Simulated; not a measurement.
# Mg2K2Ge2, PBE: a self-consistent calculation at fixed positions

Program: an electronic-structure code (development build), plane waves with its own PAW datasets. The cell is a known structure type with other elements put in, at an estimated volume. It was generated, and needn't be a real material.

## Input

Lengths are in Å, energies in eV and positions fractional. Keys for the starting density, mixing and convergence are left out.

```yaml
crystal:
  lattice:
    - [4.709709, 0.0, 0.0]
    - [0.0, 4.709709, 0.0]
    - [0.0, 0.0, 8.038986]
  atoms:
    - { symbol: Mg, position: [0.0, 0.0, 0.0] }
    - { symbol: Mg, position: [0.5, 0.5, 0.0] }
    - { symbol: K, position: [0.5, 0.0, 0.661] }
    - { symbol: K, position: [0.0, 0.5, 0.339] }
    - { symbol: Ge, position: [0.5, 0.0, 0.205] }
    - { symbol: Ge, position: [0.0, 0.5, 0.795] }
kpoints:
  mp_grid: { grid: [4, 4, 3], shift: [0.0, 0.0, 0.5] }
magnetization:
  spin_polarized: false
scf:
  occupations: { method: fermi_dirac }
  lower_state_search: "off"
hamiltonian:
  pseudopotentials: { kind: paw }
  xc: pbe
basis:
  ecutwfc: 420
```

## Result

- Free energy: -15514.0067 eV per cell, -2585.6678 eV per atom (its zero depends on the PAW datasets)
- Energy extrapolated to zero smearing: -15513.9499 eV per cell
- Valence electrons: 66
- k-points at the start of the run: 12
- Spin: not polarised

Electrons near each atom are the smooth valence density's integral over a sphere (radii in Å: Mg 1.40, K 1.40, Ge 1.40). The spheres may overlap, only waves up to 11 Å⁻¹ are summed, and the values aren't ionic charges.

| Atom | Electrons |
|---|---|
| Mg 1 | 8.86 |
| Mg 2 | 8.86 |
| K 3 | 7.85 |
| K 4 | 7.85 |
| Ge 5 | 12.75 |
| Ge 6 | 12.75 |

Long-wave Fourier components of the smooth valence density, as its integral over the cell times exp(-iG·r), in electrons:

| h k l | d, Å | Re | Im |
|---|---|---|---|
| 0 0 1 | 8.039 | 17.6 | 0.00 |
| 0 1 1 | 4.064 | 0.00 | -11.0 |
| 0 1 -1 | 4.064 | 0.00 | 11.0 |
| 1 0 1 | 4.064 | 0.00 | 11.0 |
| 1 0 -1 | 4.064 | 0.00 | -11.0 |
| 0 0 2 | 4.019 | -8.61 | 0.00 |
| 1 1 0 | 3.330 | -16.7 | 0.00 |
| 1 -1 0 | 3.330 | -16.7 | 0.00 |
| 1 1 1 | 3.077 | 14.3 | 0.00 |
| 1 1 -1 | 3.077 | 14.3 | 0.00 |
| 1 -1 1 | 3.077 | 14.3 | 0.00 |
| 1 -1 -1 | 3.077 | 14.3 | 0.00 |
| 0 1 2 | 3.057 | 0.00 | -19.7 |
| 0 1 -2 | 3.057 | 0.00 | 19.7 |

This state isn't known to be the ground state.
